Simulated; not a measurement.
# Si2CaCu2, PBE: a self-consistent calculation at fixed positions

Program: an electronic-structure code (development build), plane waves with its own PAW datasets. The cell matches entry 7222657 of the Crystallography Open Database, at 1.029 times its volume per atom.

## Input

Lengths are in Å, energies in eV and positions fractional. Keys for the starting density, mixing and convergence are left out.

```yaml
crystal:
  lattice:
    - [0.0, 4.078675, 0.0]
    - [4.078675, 0.0, 0.0]
    - [2.039338, 2.039338, -5.047865]
  atoms:
    - { symbol: Si, position: [0.384, 0.384, 0.232] }
    - { symbol: Si, position: [0.616, 0.616, 0.768] }
    - { symbol: Ca, position: [0.0, 0.0, 0.0] }
    - { symbol: Cu, position: [0.75, 0.25, 0.5] }
    - { symbol: Cu, position: [0.25, 0.75, 0.5] }
kpoints:
  mp_grid: { grid: [5, 5, 4], shift: [0.5, 0.5, 0.5] }
magnetization:
  spin_polarized: false
scf:
  occupations: { method: fermi_dirac }
  lower_state_search: "off"
hamiltonian:
  pseudopotentials: { kind: paw }
  xc: pbe
basis:
  ecutwfc: 420
```

## Result

- Free energy: -16340.8664 eV per cell, -3268.1733 eV per atom (its zero depends on the PAW datasets)
- Energy extrapolated to zero smearing: -16340.8374 eV per cell
- Valence electrons: 56
- k-points at the start of the run: 30
- Spin: not polarised

Electrons near each atom are the smooth valence density's integral over a sphere (radii in Å: Si 1.40, Ca 1.40, Cu 1.40). The spheres may overlap, only waves up to 11 Å⁻¹ are summed, and the values aren't ionic charges.

| Atom | Electrons |
|---|---|
| Si 1 | 3.52 |
| Si 2 | 3.52 |
| Ca 3 | 8.59 |
| Cu 4 | 18.67 |
| Cu 5 | 18.67 |

Long-wave Fourier components of the smooth valence density, as its integral over the cell times exp(-iG·r), in electrons:

| h k l | d, Å | Re | Im |
|---|---|---|---|
| 0 0 1 | 5.048 | -25.8 | 0.00 |
| 0 1 1 | 3.782 | 3.96 | 0.00 |
| 1 0 1 | 3.782 | 3.96 | 0.00 |
| 0 1 0 | 3.782 | 3.96 | 0.00 |
| 1 0 0 | 3.782 | 3.96 | 0.00 |
| 1 1 1 | 2.884 | -21.3 | 0.00 |
| 1 -1 0 | 2.884 | -21.3 | 0.00 |
| 0 1 2 | 2.596 | 5.61 | 0.00 |
| 1 0 2 | 2.596 | 5.61 | 0.00 |
| 0 1 -1 | 2.596 | 5.60 | 0.00 |
| 1 0 -1 | 2.596 | 5.60 | 0.00 |
| 0 0 2 | 2.524 | 30.2 | 0.00 |
| 1 1 2 | 2.504 | 31.3 | 0.00 |
| 1 1 0 | 2.504 | 31.3 | 0.00 |

This state isn't known to be the ground state.
